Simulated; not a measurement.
# PdSm, a composed functional: a self-consistent calculation at fixed positions

Program: an electronic-structure code (development build), plane waves with its own PAW datasets. The cell is a known structure type with other elements put in, then strained and with its atoms displaced. It was generated, and needn't be a real material.

## Input

Lengths are in Å, energies in eV and positions fractional. Keys for the starting density, mixing and convergence are left out.

```yaml
crystal:
  lattice:
    - [3.558056, -0.041533, -0.075325]
    - [-0.041533, 3.556966, 0.010914]
    - [-0.075325, 0.010914, 3.479737]
  atoms:
    - { symbol: Pd, position: [0.950162, 0.978215, 0.971228] }
    - { symbol: Sm, position: [0.518011, 0.461016, 0.468918] }
kpoints:
  mp_grid: { grid: [5, 5, 5], shift: [0.5, 0.5, 0.0] }
magnetization:
  spin_polarized: false
scf:
  occupations: { method: fermi_dirac }
  lower_state_search: "off"
hamiltonian:
  pseudopotentials: { kind: paw }
  xc:
    exchange: { pbe: { weight: 1.0, kappa: 1.026, mu: 0.1447 } }
    correlation: { pbe: { weight: 1.0, beta: 0.0301 } }
basis:
  ecutwfc: 420
```

## Result

- Free energy: -15115.6617 eV per cell, -7557.8309 eV per atom (its zero depends on the PAW datasets)
- Energy extrapolated to zero smearing: -15115.2661 eV per cell
- Valence electrons: 34
- k-points at the start of the run: 63
- Spin: not polarised

Electrons near each atom are the smooth valence density's integral over a sphere (radii in Å: Pd 1.40, Sm 1.40). The spheres may overlap, only waves up to 11 Å⁻¹ are summed, and the values aren't ionic charges.

| Atom | Electrons |
|---|---|
| Pd 1 | 17.32 |
| Sm 2 | 13.79 |

Long-wave Fourier components of the smooth valence density, as its integral over the cell times exp(-iG·r), in electrons:

| h k l | d, Å | Re | Im |
|---|---|---|---|
| 0 1 0 | 3.556 | 3.28 | -0.65 |
| 1 0 0 | 3.555 | 2.52 | 5.21 |
| 0 0 1 | 3.477 | 3.09 | 0.42 |
| 1 -1 0 | 2.544 | 16.6 | -0.78 |
| 1 0 -1 | 2.541 | 16.8 | -0.87 |
| 0 1 1 | 2.493 | 15.7 | 6.07 |
| 1 1 0 | 2.486 | 15.8 | 5.17 |
| 0 1 -1 | 2.479 | 16.7 | -0.08 |
| 1 0 1 | 2.434 | 15.2 | 5.10 |
| 1 -1 -1 | 2.088 | 3.08 | 2.88 |
| 1 1 -1 | 2.047 | 1.95 | 2.36 |
| 1 -1 1 | 2.020 | 1.78 | 3.45 |
| 1 1 1 | 1.998 | 1.03 | 2.66 |
| 0 2 0 | 1.778 | 9.37 | 3.52 |

This state isn't known to be the ground state.
